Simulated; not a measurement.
# Hg2Cl8HCs2, r2SCAN: a self-consistent calculation at fixed positions

Program: an electronic-structure code (development build), plane waves with its own PAW datasets. The cell is a known structure type with other elements put in, then strained and with its atoms displaced. It was generated, and needn't be a real material.

## Input

Lengths are in Å, energies in eV and positions fractional. Keys for the starting density, mixing and convergence are left out.

```yaml
crystal:
  lattice:
    - [5.802531, 3.435556, 0.02647]
    - [5.789313, -3.413364, 0.00639]
    - [3.372614, -0.020712, -9.214914]
  atoms:
    - { symbol: Hg, position: [0.133641, 0.127069, 0.608146] }
    - { symbol: Hg, position: [0.860991, 0.886505, 0.390222] }
    - { symbol: Cl, position: [0.916944, 0.912299, 0.688521] }
    - { symbol: Cl, position: [0.055493, 0.081112, 0.310983] }
    - { symbol: Cl, position: [0.919551, 0.331425, 0.864206] }
    - { symbol: Cl, position: [0.64719, 0.093644, 0.134914] }
    - { symbol: Cl, position: [0.092052, 0.628435, 0.151933] }
    - { symbol: Cl, position: [0.370755, 0.887164, 0.867587] }
    - { symbol: H, position: [0.010464, 0.001123, 0.99193] }
    - { symbol: Cs, position: [0.352525, 0.36298, 0.85821] }
    - { symbol: Cs, position: [0.633917, 0.63672, 0.162218] }
    - { symbol: Cl, position: [0.34259, 0.311187, 0.503962] }
    - { symbol: Cl, position: [0.66626, 0.669902, 0.497802] }
kpoints:
  mp_grid: { grid: [3, 3, 2], shift: [0.5, 0.0, 0.5] }
magnetization:
  spin_polarized: false
scf:
  occupations: { method: gaussian, width: 0.0314 }
  lower_state_search: "off"
hamiltonian:
  pseudopotentials: { kind: paw }
  xc: r2scan
basis:
  ecutwfc: 500
```

## Result

- Free energy: -47722.5184 eV per cell, -3670.9630 eV per atom (its zero depends on the PAW datasets)
- Energy extrapolated to zero smearing: -47722.5140 eV per cell
- Valence electrons: 115
- k-points at the start of the run: 9
- Spin: not polarised

Electrons near each atom are the smooth valence density's integral over a sphere (radii in Å: Hg 1.40, Cl 1.28, H 0.66, Cs 1.40). The spheres may overlap, only waves up to 11 Å⁻¹ are summed, and the values aren't ionic charges.

| Atom | Electrons |
|---|---|
| Hg 1 | 18.70 |
| Hg 2 | 18.83 |
| Cl 3 | 6.22 |
| Cl 4 | 6.41 |
| Cl 5 | 6.13 |
| Cl 6 | 6.13 |
| Cl 7 | 6.12 |
| Cl 8 | 6.12 |
| H 9 | 0.33 |
| Cs 10 | 6.72 |
| Cs 11 | 6.72 |
| Cl 12 | 6.36 |
| Cl 13 | 6.29 |

Long-wave Fourier components of the smooth valence density, as its integral over the cell times exp(-iG·r), in electrons:

| h k l | d, Å | Re | Im |
|---|---|---|---|
| 0 0 1 | 9.224 | -20.4 | -1.10 |
| 1 0 0 | 5.813 | 22.1 | 1.13 |
| 0 1 0 | 5.784 | 24.9 | -1.44 |
| 1 1 1 | 5.602 | 23.5 | -1.00 |
| 1 1 0 | 5.448 | -4.24 | 0.31 |
| 0 1 1 | 5.370 | -0.73 | 0.39 |
| 1 0 1 | 5.365 | 3.80 | -1.30 |
| 0 0 2 | 4.612 | 2.83 | 0.71 |
| 1 0 -1 | 4.567 | -36.3 | -1.02 |
| 0 1 -1 | 4.535 | -35.9 | -0.09 |
| 1 1 2 | 4.321 | -22.3 | 1.05 |
| 1 1 -1 | 4.117 | -15.7 | 0.75 |
| 0 1 2 | 3.985 | -11.2 | -0.86 |
| 1 0 2 | 3.971 | -16.2 | -0.97 |

This state isn't known to be the ground state.
